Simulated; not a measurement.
# H2O4In2, PBE: a self-consistent calculation at fixed positions

Program: an electronic-structure code (development build), plane waves with its own PAW datasets. The cell is strained, with displaced atoms. It was generated, and needn't be a real material.

## Input

Lengths are in Å, energies in eV and positions fractional. Keys for the starting density, mixing and convergence are left out.

```yaml
crystal:
  lattice:
    - [5.284084, -0.019347, -0.04175]
    - [-0.016772, 4.679761, 0.048107]
    - [-0.025955, 0.034498, 3.229868]
  atoms:
    - { symbol: H, position: [0.532003, 0.215162, 0.989182] }
    - { symbol: H, position: [0.021172, 0.78507, 0.507628] }
    - { symbol: O, position: [0.639233, 0.029301, 0.001902] }
    - { symbol: O, position: [0.135117, 0.993391, 0.494826] }
    - { symbol: O, position: [0.356196, 0.481078, 0.008294] }
    - { symbol: O, position: [0.855893, 0.510964, 0.504423] }
    - { symbol: In, position: [0.983783, 0.267704, 0.023098] }
    - { symbol: In, position: [0.518905, 0.720627, 0.469735] }
kpoints:
  mp_grid: { grid: [4, 4, 6], shift: [0.5, 0.0, 0.5] }
magnetization:
  spin_polarized: false
scf:
  occupations: { method: fermi_dirac }
  lower_state_search: "off"
hamiltonian:
  pseudopotentials: { kind: paw }
  xc: pbe
basis:
  ecutwfc: 420
```

## Result

- Free energy: -13497.6070 eV per cell, -1687.2009 eV per atom (its zero depends on the PAW datasets)
- Energy extrapolated to zero smearing: -13497.6070 eV per cell
- Valence electrons: 52
- k-points at the start of the run: 48
- Spin: not polarised

Electrons near each atom are the smooth valence density's integral over a sphere (radii in Å: H 0.66, O 0.95, In 1.40). The spheres may overlap, only waves up to 11 Å⁻¹ are summed, and the values aren't ionic charges.

| Atom | Electrons |
|---|---|
| H 1 | 0.92 |
| H 2 | 0.75 |
| O 3 | 5.84 |
| O 4 | 5.74 |
| O 5 | 5.70 |
| O 6 | 5.77 |
| In 7 | 11.74 |
| In 8 | 11.67 |

Long-wave Fourier components of the smooth valence density, as the integral over the cell of the density times exp(-iG·r), in electrons:

| h k l | d, Å | Re | Im |
|---|---|---|---|
| 1 0 0 | 5.284 | 0.13 | 2.39 |
| 0 1 0 | 4.679 | -2.69 | -1.15 |
| 1 -1 0 | 3.515 | 0.55 | 13.9 |
| 1 1 0 | 3.491 | 0.99 | -14.4 |
| 0 0 1 | 3.229 | 0.06 | -2.91 |
| 1 0 -1 | 2.775 | 2.05 | -0.70 |
| 1 0 1 | 2.736 | 1.86 | 0.20 |
| 0 1 1 | 2.684 | 0.71 | -15.6 |
| 2 0 0 | 2.642 | 10.8 | -0.60 |
| 0 1 -1 | 2.632 | 0.20 | -15.9 |
| 1 -1 -1 | 2.410 | -5.95 | 11.8 |
| 1 1 1 | 2.377 | -2.37 | 11.6 |
| 1 1 -1 | 2.364 | 1.32 | 12.1 |
| 1 -1 1 | 2.348 | -1.58 | 10.7 |

This state isn't known to be the ground state.
